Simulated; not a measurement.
# VIr2In9, PBE: a self-consistent calculation at fixed positions

Program: an electronic-structure code (development build), plane waves with its own PAW datasets. The cell is a known structure type with other elements put in, then strained and with its atoms displaced. It was generated, and needn't be a real material.

## Input

Lengths are in Å, energies in eV and positions fractional. Keys for the starting density, mixing and convergence are left out.

```yaml
crystal:
  lattice:
    - [4.398234, 7.633566, 0.05694]
    - [-4.492653, 7.688079, 0.001016]
    - [0.026959, 0.01613, 4.280347]
  atoms:
    - { symbol: V, position: [0.991749, 0.00342, 0.969769] }
    - { symbol: Ir, position: [0.328789, 0.359306, 0.006587] }
    - { symbol: Ir, position: [0.670871, 0.663199, 0.020552] }
    - { symbol: In, position: [0.221195, 0.206049, 0.483449] }
    - { symbol: In, position: [0.791355, 0.453659, 0.511066] }
    - { symbol: In, position: [0.583098, 0.219731, 0.476555] }
    - { symbol: In, position: [0.763586, 0.807664, 0.432607] }
    - { symbol: In, position: [0.227343, 0.566419, 0.445101] }
    - { symbol: In, position: [0.408283, 0.801077, 0.524786] }
    - { symbol: In, position: [0.002699, 0.504045, 0.015077] }
    - { symbol: In, position: [0.508458, 0.51869, 0.968338] }
    - { symbol: In, position: [0.524199, 0.999847, 0.874047] }
kpoints:
  mp_grid: { grid: [3, 3, 4], shift: [0.0, 0.5, 0.0] }
magnetization:
  spin_polarized: false
scf:
  occupations: { method: fermi_dirac }
  lower_state_search: "off"
hamiltonian:
  pseudopotentials: { kind: paw }
  xc: pbe
basis:
  ecutwfc: 420
```

## Result

- Free energy: -77157.2961 eV per cell, -6429.7747 eV per atom (its zero depends on the PAW datasets)
- Energy extrapolated to zero smearing: -77157.0585 eV per cell
- Valence electrons: 164
- k-points at the start of the run: 19
- Spin: not polarised

Electrons near each atom are the smooth valence density's integral over a sphere (radii in Å: V 1.40, Ir 1.40, In 1.40). The spheres may overlap, only waves up to 11 Å⁻¹ are summed, and the values aren't ionic charges.

| Atom | Electrons |
|---|---|
| V 1 | 11.40 |
| Ir 2 | 16.19 |
| Ir 3 | 16.36 |
| In 4 | 11.43 |
| In 5 | 11.57 |
| In 6 | 11.46 |
| In 7 | 11.60 |
| In 8 | 11.60 |
| In 9 | 11.48 |
| In 10 | 11.73 |
| In 11 | 11.81 |
| In 12 | 11.64 |

Long-wave Fourier components of the smooth valence density, as its integral over the cell times exp(-iG·r), in electrons:

| h k l | d, Å | Re | Im |
|---|---|---|---|
| 0 1 0 | 7.731 | -26.5 | 3.39 |
| 1 1 0 | 7.660 | -24.4 | 0.80 |
| 1 0 0 | 7.648 | -26.8 | 2.13 |
| 1 2 0 | 4.452 | 23.2 | 0.29 |
| 1 -1 0 | 4.445 | 21.4 | 5.10 |
| 2 1 0 | 4.405 | 20.3 | -5.04 |
| 0 0 1 | 4.280 | 5.40 | 0.06 |
| 0 2 0 | 3.865 | 11.9 | -0.23 |
| 2 2 0 | 3.830 | 0.33 | 1.61 |
| 2 0 0 | 3.824 | -2.97 | -2.29 |
| 1 0 1 | 3.759 | 1.39 | -4.50 |
| 0 1 -1 | 3.756 | -11.6 | -6.82 |
| 1 1 1 | 3.749 | 5.59 | 4.67 |
| 0 1 1 | 3.733 | -7.35 | 11.5 |

This state isn't known to be the ground state.
